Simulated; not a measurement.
# HLu, PBE: a self-consistent calculation at fixed positions

Program: an electronic-structure code (development build), plane waves with its own PAW datasets. The cell is a known structure type with other elements put in, then strained and with its atoms displaced. It was generated, and needn't be a real material.

## Input

Lengths are in Å, energies in eV and positions fractional. Keys for the starting density, mixing and convergence are left out.

```yaml
crystal:
  lattice:
    - [3.066667, 0.042382, 0.034819]
    - [0.042382, 3.104876, -0.010008]
    - [0.034819, -0.010008, 3.117289]
  atoms:
    - { symbol: H, position: [0.467778, 0.53162, 0.483687] }
    - { symbol: Lu, position: [0.050131, 0.022016, 0.013068] }
kpoints:
  mp_grid: { grid: [6, 6, 6], shift: [0.5, 0.0, 0.5] }
magnetization:
  spin_polarized: false
scf:
  occupations: { method: cold, width: 0.154 }
  lower_state_search: "off"
hamiltonian:
  pseudopotentials: { kind: paw }
  xc: pbe
basis:
  ecutwfc: 420
```

## Result

- Free energy: -14747.7027 eV per cell, -7373.8514 eV per atom (its zero depends on the PAW datasets)
- Energy extrapolated to zero smearing: -14747.7038 eV per cell
- Valence electrons: 26
- k-points at the start of the run: 108
- Spin: not polarised

Electrons near each atom are the smooth valence density's integral over a sphere (radii in Å: H 0.66, Lu 1.40). The spheres may overlap, only waves up to 11 Å⁻¹ are summed, and the values aren't ionic charges.

| Atom | Electrons |
|---|---|
| H 1 | 0.57 |
| Lu 2 | 23.03 |

Long-wave Fourier components of the smooth valence density, as its integral over the cell times exp(-iG·r), in electrons:

| h k l | d, Å | Re | Im |
|---|---|---|---|
| 0 0 1 | 3.117 | 16.8 | -1.52 |
| 0 1 0 | 3.104 | 16.7 | -2.27 |
| 1 0 0 | 3.065 | 15.8 | -5.54 |
| 1 1 0 | 2.212 | 12.9 | -6.03 |
| 1 0 1 | 2.211 | 13.1 | -5.16 |
| 0 1 -1 | 2.207 | 14.2 | -0.92 |
| 0 1 1 | 2.192 | 13.8 | -3.04 |
| 1 0 -1 | 2.161 | 13.6 | -3.06 |
| 1 -1 0 | 2.151 | 13.7 | -2.18 |
| 1 1 1 | 1.813 | 9.34 | -5.77 |
| 1 1 -1 | 1.794 | 10.0 | -3.99 |
| 1 -1 1 | 1.788 | 10.4 | -2.98 |
| 1 -1 -1 | 1.754 | 10.4 | -1.10 |
| 0 0 2 | 1.558 | 9.28 | -1.45 |

This state isn't known to be the ground state.
